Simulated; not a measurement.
# AsKP2S7, r2SCAN: a self-consistent calculation at fixed positions

Program: an electronic-structure code (development build), plane waves with its own PAW datasets. The cell is a known structure type with other elements put in, at an estimated volume. It was generated, and needn't be a real material.

## Input

Lengths are in Å, energies in eV and positions fractional. Keys for the starting density, mixing and convergence are left out.

```yaml
crystal:
  lattice:
    - [4.287274, 4.826141, 0.0]
    - [4.287274, -4.826141, 0.0]
    - [0.881604, 0.0, -6.288093]
  atoms:
    - { symbol: As, position: [0.5, 0.5, 0.0] }
    - { symbol: K, position: [0.0962, 0.9038, 0.5] }
    - { symbol: P, position: [0.0484, 0.3548, 0.9204] }
    - { symbol: P, position: [0.6452, 0.9516, 0.0796] }
    - { symbol: S, position: [0.8191, 0.4725, 0.769] }
    - { symbol: S, position: [0.5275, 0.1809, 0.231] }
    - { symbol: S, position: [0.5124, 0.8556, 0.8219] }
    - { symbol: S, position: [0.1444, 0.4876, 0.1781] }
    - { symbol: S, position: [0.3128, 0.3676, 0.7164] }
    - { symbol: S, position: [0.6324, 0.6872, 0.2836] }
    - { symbol: S, position: [0.9772, 0.0228, 0.0] }
kpoints:
  mp_grid: { grid: [3, 3, 3], shift: [0.5, 0.5, 0.0] }
magnetization:
  spin_polarized: false
scf:
  occupations: { method: fermi_dirac, width: 0.0483 }
  lower_state_search: "off"
hamiltonian:
  pseudopotentials: { kind: paw }
  xc: r2scan
basis:
  ecutwfc: 500
```

## Result

- Free energy: -14270.8763 eV per cell, -1297.3524 eV per atom (its zero depends on the PAW datasets)
- Energy extrapolated to zero smearing: -14270.8763 eV per cell
- Valence electrons: 76
- k-points at the start of the run: 10
- Spin: not polarised

Electrons near each atom are the smooth valence density's integral over a sphere (radii in Å: As 1.40, K 1.40, P 1.39, S 1.32). The spheres may overlap, only waves up to 11 Å⁻¹ are summed, and the values aren't ionic charges.

| Atom | Electrons |
|---|---|
| As 1 | 14.12 |
| K 2 | 7.79 |
| P 3 | 5.57 |
| P 4 | 5.57 |
| S 5 | 5.49 |
| S 6 | 5.49 |
| S 7 | 5.48 |
| S 8 | 5.48 |
| S 9 | 5.49 |
| S 10 | 5.49 |
| S 11 | 5.50 |

Long-wave Fourier components of the smooth valence density, as its integral over the cell times exp(-iG·r), in electrons:

| h k l | d, Å | Re | Im |
|---|---|---|---|
| 0 1 0 | 6.375 | -10.9 | 0.78 |
| 1 0 0 | 6.375 | -10.9 | -0.78 |
| 0 0 1 | 6.288 | 20.9 | 0.00 |
| 1 -1 0 | 4.826 | 15.1 | 3.86 |
| 0 1 1 | 4.730 | -10.7 | -8.40 |
| 1 0 1 | 4.730 | -10.7 | 8.40 |
| 0 1 -1 | 4.260 | -14.4 | -1.74 |
| 1 0 -1 | 4.260 | -14.4 | 1.74 |
| 1 1 0 | 4.246 | 6.58 | 0.00 |
| 1 -1 1 | 3.829 | 7.54 | 12.0 |
| 1 -1 -1 | 3.829 | 7.54 | 12.0 |
| 1 1 1 | 3.770 | 10.1 | 0.00 |
| 1 1 -1 | 3.312 | -1.51 | 0.00 |
| 0 2 0 | 3.188 | 16.5 | 9.72 |

This state isn't known to be the ground state.
